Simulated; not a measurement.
# Mn2Lu3PrSe8, a composed functional: a self-consistent calculation at fixed positions

Program: an electronic-structure code (development build), plane waves with its own PAW datasets. The cell is a crystal's, with a point defect. It was generated, and needn't be a real material.

## Input

Lengths are in Å, energies in eV and positions fractional. Keys for the starting density, mixing and convergence are left out.

```yaml
crystal:
  lattice:
    - [-0.031154, 5.651909, 5.536779]
    - [5.784452, 0.002021, 5.503604]
    - [5.818732, 5.653014, -0.032259]
  atoms:
    - { symbol: Mn, position: [0.006767, 0.998, 0.997886] }
    - { symbol: Mn, position: [0.253107, 0.252989, 0.248811] }
    - { symbol: Lu, position: [0.621714, 0.629312, 0.628611] }
    - { symbol: Lu, position: [0.119732, 0.61834, 0.623737] }
    - { symbol: Lu, position: [0.622587, 0.624045, 0.123001] }
    - { symbol: Pr, position: [0.632804, 0.124088, 0.619192] }
    - { symbol: Se, position: [0.369235, 0.374121, 0.367862] }
    - { symbol: Se, position: [0.368174, 0.872352, 0.879329] }
    - { symbol: Se, position: [0.374353, 0.379348, 0.877548] }
    - { symbol: Se, position: [0.878248, 0.364628, 0.882001] }
    - { symbol: Se, position: [0.878789, 0.378389, 0.370596] }
    - { symbol: Se, position: [0.874753, 0.878322, 0.870468] }
    - { symbol: Se, position: [0.378202, 0.880257, 0.371627] }
    - { symbol: Se, position: [0.870468, 0.883968, 0.366382] }
kpoints:
  mp_grid: { grid: [3, 3, 3], shift: [0.5, 0.5, 0.5] }
magnetization:
  spin_polarized: false
scf:
  occupations: { method: fermi_dirac, width: 0.0208 }
  lower_state_search: standard
hamiltonian:
  pseudopotentials: { kind: paw }
  xc: { exchange: r2scan, correlation: pbe }
basis:
  ecutwfc: 500
```

## Result

- Free energy: -102816.3433 eV per cell, -7344.0245 eV per atom (its zero depends on the PAW datasets)
- Valence electrons: 246
- Spin: not polarised

Electrons near each atom are the smooth valence density's integral over a sphere (radii in Å: Mn 1.40, Lu 1.40, Pr 1.40, Se 1.40). The spheres may overlap, only waves up to 11 Å⁻¹ are summed, and the values aren't ionic charges.

| Atom | Electrons |
|---|---|
| Mn 1 | 14.34 |
| Mn 2 | 14.35 |
| Lu 3 | 22.74 |
| Lu 4 | 22.70 |
| Lu 5 | 22.72 |
| Pr 6 | 10.41 |
| Se 7 | 15.23 |
| Se 8 | 15.21 |
| Se 9 | 15.17 |
| Se 10 | 15.19 |
| Se 11 | 15.17 |
| Se 12 | 15.17 |
| Se 13 | 15.14 |
| Se 14 | 15.19 |

Long-wave Fourier components of the smooth valence density, as its integral over the cell times exp(-iG·r), in electrons:

| h k l | d, Å | Re | Im |
|---|---|---|---|
| 0 0 1 | 6.567 | -7.25 | 7.91 |
| 1 0 0 | 6.565 | -8.84 | 8.69 |
| 1 1 1 | 6.518 | -4.64 | -9.72 |
| 0 1 0 | 6.514 | -26.0 | 25.4 |
| 0 1 1 | 5.817 | -2.13 | -11.5 |
| 1 0 1 | 5.652 | -1.07 | 11.7 |
| 1 1 0 | 5.536 | -0.39 | -11.9 |
| 1 1 2 | 4.054 | 12.0 | -1.17 |
| 1 -1 0 | 4.052 | 35.7 | 3.92 |
| 1 0 -1 | 4.034 | 11.8 | -2.17 |
| 1 2 1 | 3.987 | 35.4 | 1.56 |
| 2 1 1 | 3.955 | 11.9 | -5.63 |
| 0 1 -1 | 3.954 | 35.5 | 0.28 |
| 0 1 2 | 3.494 | 45.8 | 46.0 |

This state isn't known to be the ground state.
